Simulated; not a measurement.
# C2Cl6F6Si2, a composed functional: a self-consistent calculation at fixed positions

Program: an electronic-structure code (development build), plane waves with its own PAW datasets. The cell matches entry 7221523 of the Crystallography Open Database, at 0.975 times its volume per atom.

## Input

Lengths are in Å, energies in eV and positions fractional. Keys for the starting density, mixing and convergence are left out.

```yaml
crystal:
  lattice:
    - [5.773159, 4.652143, 0.0]
    - [5.773159, -4.652143, 0.0]
    - [0.293021, 0.0, -6.1678]
  atoms:
    - { symbol: C, position: [0.3542, 0.3542, 0.2408] }
    - { symbol: C, position: [0.6458, 0.6458, 0.7592] }
    - { symbol: Cl, position: [0.3005, 0.9488, 0.19383] }
    - { symbol: Cl, position: [0.0512, 0.6995, 0.80617] }
    - { symbol: Cl, position: [0.6995, 0.0512, 0.80617] }
    - { symbol: Cl, position: [0.9488, 0.3005, 0.19383] }
    - { symbol: F, position: [0.37036, 0.37036, 0.0265] }
    - { symbol: F, position: [0.62964, 0.62964, 0.9735] }
    - { symbol: Cl, position: [0.17275, 0.17275, 0.6389] }
    - { symbol: Cl, position: [0.82725, 0.82725, 0.3611] }
    - { symbol: Si, position: [0.19175, 0.19175, 0.31805] }
    - { symbol: Si, position: [0.80825, 0.80825, 0.68195] }
    - { symbol: F, position: [0.52016, 0.29056, 0.3157] }
    - { symbol: F, position: [0.70944, 0.47984, 0.6843] }
    - { symbol: F, position: [0.47984, 0.70944, 0.6843] }
    - { symbol: F, position: [0.29056, 0.52016, 0.3157] }
kpoints:
  mp_grid: { grid: [3, 3, 3], shift: [0.5, 0.5, 0.0] }
magnetization:
  spin_polarized: false
scf:
  occupations: { method: fermi_dirac }
  lower_state_search: "off"
hamiltonian:
  pseudopotentials: { kind: paw }
  xc: { exchange: { slater: 0.7, rpbe: 0.3 }, correlation: pbe }
basis:
  ecutwfc: 420
```

## Result

- Free energy: -12717.3434 eV per cell, -794.8340 eV per atom (its zero depends on the PAW datasets)
- Energy extrapolated to zero smearing: -12717.3434 eV per cell
- Valence electrons: 100
- k-points at the start of the run: 10
- Spin: not polarised

Electrons near each atom are the smooth valence density's integral over a sphere (radii in Å: C 1.06, Cl 1.28, F 0.96, Si 1.40). The spheres may overlap, only waves up to 11 Å⁻¹ are summed, and the values aren't ionic charges.

| Atom | Electrons |
|---|---|
| C 1 | 5.92 |
| C 2 | 5.92 |
| Cl 3 | 6.30 |
| Cl 4 | 6.30 |
| Cl 5 | 6.30 |
| Cl 6 | 6.30 |
| F 7 | 6.86 |
| F 8 | 6.86 |
| Cl 9 | 6.30 |
| Cl 10 | 6.30 |
| Si 11 | 4.80 |
| Si 12 | 4.80 |
| F 13 | 6.87 |
| F 14 | 6.87 |
| F 15 | 6.87 |
| F 16 | 6.87 |

Long-wave Fourier components of the smooth valence density, as the integral over the cell of the density times exp(-iG·r), in electrons:

| h k l | d, Å | Re | Im |
|---|---|---|---|
| 0 1 0 | 7.242 | -14.2 | 0.00 |
| 1 0 0 | 7.242 | -14.2 | 0.00 |
| 0 0 1 | 6.168 | 0.94 | 0.00 |
| 1 1 0 | 5.767 | -3.21 | 0.00 |
| 0 1 1 | 4.766 | -22.8 | 0.00 |
| 1 0 1 | 4.766 | -22.8 | 0.00 |
| 1 -1 0 | 4.652 | 23.9 | 0.00 |
| 0 1 -1 | 4.628 | 14.8 | 0.00 |
| 1 0 -1 | 4.628 | 14.8 | 0.00 |
| 1 1 1 | 4.316 | 13.9 | 0.00 |
| 1 1 -1 | 4.116 | -13.4 | 0.00 |
| 1 -1 1 | 3.714 | 0.11 | 0.00 |
| 1 -1 -1 | 3.714 | 0.11 | 0.00 |
| 0 2 0 | 3.621 | -8.05 | 0.00 |

This state isn't known to be the ground state.
